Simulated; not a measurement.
# Ir4Lu4Ge4, PBE with spin-orbit coupling: a self-consistent calculation at fixed positions

Program: an electronic-structure code (development build), plane waves with its own PAW datasets. The cell is strained, with displaced atoms. It was generated, and needn't be a real material.

## Input

Lengths are in Å, energies in eV and positions fractional. Keys for the starting density, mixing and convergence are left out.

```yaml
crystal:
  lattice:
    - [6.915924, 0.123571, 0.035931]
    - [0.07771, 4.130123, -0.108188]
    - [0.040572, -0.194256, 7.494248]
  atoms:
    - { symbol: Ir, position: [0.344463, 0.262152, 0.439206] }
    - { symbol: Ir, position: [0.170153, 0.747598, 0.940748] }
    - { symbol: Ir, position: [0.851276, 0.236294, 0.073704] }
    - { symbol: Ir, position: [0.657984, 0.769377, 0.556233] }
    - { symbol: Lu, position: [0.978343, 0.232285, 0.693042] }
    - { symbol: Lu, position: [0.51038, 0.756681, 0.19708] }
    - { symbol: Lu, position: [0.481853, 0.222729, 0.819472] }
    - { symbol: Lu, position: [0.007973, 0.744791, 0.304565] }
    - { symbol: Ge, position: [0.205249, 0.262316, 0.100336] }
    - { symbol: Ge, position: [0.285426, 0.746229, 0.610767] }
    - { symbol: Ge, position: [0.716563, 0.235087, 0.383043] }
    - { symbol: Ge, position: [0.783141, 0.767026, 0.884564] }
kpoints:
  mp_grid: { grid: [3, 5, 3], shift: [0.0, 0.0, 0.5] }
magnetization:
  noncollinear: true
  spin_orbit: true
scf:
  occupations: { method: methfessel_paxton, width: 0.1339 }
hamiltonian:
  pseudopotentials: { kind: paw_fr }
  xc: pbe
basis:
  ecutwfc: 420
```

## Result

- Free energy: -124057.0071 eV per cell, -10338.0839 eV per atom (its zero depends on the PAW datasets)
- Energy extrapolated to zero smearing: -124057.0052 eV per cell
- Valence electrons: 224
- k-points at the start of the run: 23
- Spin: spinor wavefunctions, with every site's spin moment under 0.01 μB

Electrons near each atom are the smooth valence density's integral over a sphere (radii in Å: Ir 1.40, Lu 1.40, Ge 1.40). The spheres may overlap, only waves up to 11 Å⁻¹ are summed, and the values aren't ionic charges.

| Atom | Electrons |
|---|---|
| Ir 1 | 16.12 |
| Ir 2 | 16.17 |
| Ir 3 | 16.18 |
| Ir 4 | 16.15 |
| Lu 5 | 22.94 |
| Lu 6 | 22.98 |
| Lu 7 | 22.95 |
| Lu 8 | 23.00 |
| Ge 9 | 13.56 |
| Ge 10 | 13.42 |
| Ge 11 | 13.49 |
| Ge 12 | 13.31 |

Long-wave Fourier components of the smooth valence density, as its integral over the cell times exp(-iG·r), in electrons:

| h k l | d, Å | Re | Im |
|---|---|---|---|
| 0 0 1 | 7.486 | 1.44 | -2.16 |
| 1 0 0 | 6.912 | 0.20 | 0.13 |
| 1 0 1 | 5.109 | 7.70 | -3.79 |
| 1 0 -1 | 5.048 | 4.24 | -2.36 |
| 0 1 0 | 4.124 | 8.44 | 0.43 |
| 0 0 2 | 3.743 | -15.7 | 2.05 |
| 0 1 -1 | 3.695 | -24.4 | -7.58 |
| 1 1 0 | 3.601 | -1.91 | 3.94 |
| 0 1 1 | 3.535 | 26.0 | 3.43 |
| 1 -1 0 | 3.485 | -2.97 | 8.01 |
| 2 0 0 | 3.456 | 17.1 | 5.27 |
| 1 0 2 | 3.308 | -11.3 | -10.2 |
| 1 1 -1 | 3.296 | -0.82 | 0.13 |
| 1 0 -2 | 3.275 | 6.38 | 0.80 |

This state isn't known to be the ground state.
